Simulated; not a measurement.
# SbSe4Na3, r2SCAN0: a self-consistent calculation at fixed positions

Program: an electronic-structure code (development build), plane waves with its own PAW datasets. The cell is strained, with displaced atoms. It was generated, and needn't be a real material.

## Input

Lengths are in Å, energies in eV and positions fractional. Keys for the starting density, mixing and convergence are left out.

```yaml
crystal:
  lattice:
    - [-3.788983, 3.86746, 3.767824]
    - [3.783821, -3.870655, 3.765858]
    - [3.752223, 3.833895, -3.771019]
  atoms:
    - { symbol: Sb, position: [0.979135, 0.984775, 0.00614] }
    - { symbol: Se, position: [0.433662, 0.417116, 0.444339] }
    - { symbol: Se, position: [0.621682, 0.00533, 0.003505] }
    - { symbol: Se, position: [0.981321, 0.978887, 0.574921] }
    - { symbol: Se, position: [0.003356, 0.632453, 0.004878] }
    - { symbol: Na, position: [0.997491, 0.469884, 0.485705] }
    - { symbol: Na, position: [0.473785, 0.971257, 0.509403] }
    - { symbol: Na, position: [0.479117, 0.507113, 0.00025] }
kpoints:
  mp_grid: { grid: [2, 2, 2], shift: [0, 0, 0] }
magnetization:
  spin_polarized: false
scf:
  occupations: { method: fermi_dirac, width: 0.1322 }
hamiltonian:
  pseudopotentials: { kind: paw }
  xc: r2scan0
basis:
  ecutwfc: 500
```

## Result

The hybrid ran on the mesh above. Its free energy and density were then corrected to a 4×4×4 mesh, by adding the change that an r2SCAN run showed between the two meshes.

- Free energy: -32879.6636 eV per cell, -4109.9580 eV per atom (its zero depends on the PAW datasets)
- Valence electrons: 106
- k-points at the start of the run: 8
- Spin: not polarised

Electrons near each atom are the smooth valence density's integral over a sphere (radii in Å: Sb 1.40, Se 1.40, Na 1.40). The spheres may overlap, only waves up to 11 Å⁻¹ are summed, and the values aren't ionic charges.

| Atom | Electrons |
|---|---|
| Sb 1 | 13.06 |
| Se 2 | 14.87 |
| Se 3 | 15.09 |
| Se 4 | 14.89 |
| Se 5 | 15.10 |
| Na 6 | 8.18 |
| Na 7 | 8.18 |
| Na 8 | 8.15 |

Long-wave Fourier components of the smooth valence density, as the integral over the cell of the density times exp(-iG·r), in electrons:

| h k l | d, Å | Re | Im |
|---|---|---|---|
| 1 -1 0 | 5.412 | 12.3 | 0.81 |
| 0 1 -1 | 5.388 | 10.9 | 5.21 |
| 1 0 0 | 5.383 | 9.35 | 4.76 |
| 0 0 1 | 5.360 | 6.53 | 0.10 |
| 1 0 -1 | 5.332 | 9.99 | 6.08 |
| 0 1 0 | 5.324 | 10.5 | 6.17 |
| 1 -1 1 | 3.850 | -9.34 | 2.63 |
| 1 -1 -1 | 3.768 | -8.49 | -0.75 |
| 1 1 -1 | 3.767 | -6.03 | 9.68 |
| 1 -2 1 | 3.131 | -4.87 | 20.1 |
| 2 -1 0 | 3.131 | -4.16 | -20.2 |
| 0 1 -2 | 3.112 | -0.59 | 23.7 |
| 1 0 1 | 3.109 | 3.25 | 19.1 |
| 2 -1 -1 | 3.098 | -2.51 | -29.1 |

This state isn't known to be the ground state.
